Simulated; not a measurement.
# B2GdRh3, PBE: a self-consistent calculation at fixed positions

Program: an electronic-structure code (development build), plane waves with its own PAW datasets. The cell matches entry 1510706 of the Crystallography Open Database, at 1.002 times its volume per atom.

## Input

Lengths are in Å, energies in eV and positions fractional. Keys for the starting density, mixing and convergence are left out.

```yaml
crystal:
  lattice:
    - [5.40729233, 0.0, 0.0]
    - [-2.70364617, 4.68285727, 0.0]
    - [0.0, 0.0, 3.11447228]
  atoms:
    - { symbol: B, position: [0.3333, 0.6667, 0.0] }
    - { symbol: B, position: [0.6666, 0.3333, 0.0] }
    - { symbol: Gd, position: [0.0, 0.0, 0.0] }
    - { symbol: Rh, position: [0.5, 0.0, 0.5] }
    - { symbol: Rh, position: [0.5, 0.5, 0.5] }
    - { symbol: Rh, position: [0.0, 0.5, 0.5] }
kpoints:
  mp_grid: { grid: [4, 4, 6], shift: [0.0, 0.0, 0.5] }
magnetization:
  spin_polarized: true
scf:
  occupations: { method: fermi_dirac }
hamiltonian:
  pseudopotentials: { kind: paw }
  xc: pbe
basis:
  ecutwfc: 420
```

## Result

- Free energy: -28856.9558 eV per cell, -4809.4926 eV per atom (its zero depends on the PAW datasets)
- Energy extrapolated to zero smearing: -28856.9127 eV per cell
- Valence electrons: 75
- k-points at the start of the run: 21
- Spin: collinear
- Total spin moment of the cell: about 7.0 μB

Electrons near each atom are the smooth valence density's integral over a sphere (radii in Å: B 1.15, Gd 1.40, Rh 1.40). The spheres may overlap, only waves up to 11 Å⁻¹ are summed, and the values aren't ionic charges. The spin moments are the program's own, from other spheres that don't overlap.

| Atom | Electrons | Spin moment, μB |
|---|---|---|
| B 1 | 3.02 | -0.01 |
| B 2 | 3.02 | -0.01 |
| Gd 3 | 15.81 | 6.97 |
| Rh 4 | 16.66 | -0.01 |
| Rh 5 | 16.66 | -0.01 |
| Rh 6 | 16.66 | -0.01 |

Long-wave Fourier components of the smooth valence density, as its integral over the cell times exp(-iG·r), in electrons:

| h k l | d, Å | Re | Im |
|---|---|---|---|
| 0 1 0 | 4.683 | -2.15 | 0.00 |
| 1 0 0 | 4.683 | -2.15 | 0.00 |
| 1 -1 0 | 4.683 | -2.15 | 0.00 |
| 0 0 1 | 3.115 | -19.5 | 0.00 |
| 1 -2 0 | 2.704 | 1.79 | 0.00 |
| 1 1 0 | 2.704 | 1.79 | 0.00 |
| 2 -1 0 | 2.704 | 1.79 | 0.00 |
| 0 1 1 | 2.593 | 17.3 | 0.00 |
| 0 1 -1 | 2.593 | 17.3 | 0.00 |
| 1 0 1 | 2.593 | 17.3 | 0.00 |
| 1 0 -1 | 2.593 | 17.3 | 0.00 |
| 1 -1 1 | 2.593 | 17.3 | 0.00 |
| 1 -1 -1 | 2.593 | 17.3 | 0.00 |
| 0 2 0 | 2.341 | 32.0 | 0.00 |

This state isn't known to be the ground state.
